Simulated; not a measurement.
# O5NiSr2Mo, a composed functional: a self-consistent calculation at fixed positions

Program: an electronic-structure code (development build), plane waves with its own PAW datasets. The cell is a crystal's, with a point defect. It was generated, and needn't be a real material.

## Input

Lengths are in Å, energies in eV and positions fractional. Keys for the starting density, mixing and convergence are left out.

```yaml
crystal:
  lattice:
    - [0.036708, 3.888864, 3.940469]
    - [3.91274, 0.039442, 3.937734]
    - [3.961243, 3.934633, -0.009061]
  atoms:
    - { symbol: O, position: [0.759115, 0.208472, 0.264506] }
    - { symbol: O, position: [0.206655, 0.766371, 0.27113] }
    - { symbol: O, position: [0.257719, 0.731865, 0.730396] }
    - { symbol: O, position: [0.273561, 0.241084, 0.722635] }
    - { symbol: O, position: [0.701265, 0.769192, 0.253953] }
    - { symbol: Ni, position: [0.503502, 0.502251, 0.515128] }
    - { symbol: Sr, position: [0.268549, 0.24649, 0.237157] }
    - { symbol: Sr, position: [0.732512, 0.753953, 0.750285] }
    - { symbol: Mo, position: [0.978022, 0.003529, 0.010122] }
kpoints:
  mp_grid: { grid: [4, 4, 4], shift: [0.5, 0.5, 0.5] }
magnetization:
  spin_polarized: false
scf:
  occupations: { method: fermi_dirac, width: 0.0423 }
  lower_state_search: "off"
hamiltonian:
  pseudopotentials: { kind: paw }
  xc: { exchange: r2scan, correlation: pbesol }
total_charge: 1
basis:
  ecutwfc: 500
```

## Result

- Free energy: -20814.6753 eV per cell, -2312.7417 eV per atom (its zero depends on the PAW datasets)
- Energy extrapolated to zero smearing: -20814.6520 eV per cell
- Valence electrons: 81
- k-points at the start of the run: 32
- Spin: not polarised

Electrons near each atom are the smooth valence density's integral over a sphere (radii in Å: O 0.95, Ni 1.38, Sr 1.40, Mo 1.40). The spheres may overlap, only waves up to 11 Å⁻¹ are summed, and the values aren't ionic charges.

| Atom | Electrons |
|---|---|
| O 1 | 5.77 |
| O 2 | 5.69 |
| O 3 | 5.72 |
| O 4 | 5.66 |
| O 5 | 5.73 |
| Ni 6 | 18.36 |
| Sr 7 | 8.00 |
| Sr 8 | 7.99 |
| Mo 9 | 13.07 |

Long-wave Fourier components of the smooth valence density, as its integral over the cell times exp(-iG·r), in electrons:

| h k l | d, Å | Re | Im |
|---|---|---|---|
| 0 0 1 | 4.564 | -7.66 | -4.55 |
| 1 1 1 | 4.550 | -5.20 | -2.91 |
| 1 0 0 | 4.493 | -7.91 | -3.75 |
| 0 1 0 | 4.489 | -2.79 | 5.52 |
| 1 1 0 | 3.944 | 17.1 | 2.38 |
| 0 1 1 | 3.918 | 17.2 | -5.78 |
| 1 0 1 | 3.891 | 27.2 | -1.12 |
| 1 1 2 | 2.792 | 23.8 | -1.86 |
| 1 0 -1 | 2.784 | 15.4 | 4.24 |
| 1 2 1 | 2.775 | 15.9 | -5.32 |
| 0 1 -1 | 2.772 | 23.6 | 3.34 |
| 2 1 1 | 2.768 | 24.1 | -2.65 |
| 1 -1 0 | 2.731 | 23.5 | 2.24 |
| 1 1 -1 | 2.381 | -7.84 | 3.69 |

This state isn't known to be the ground state.
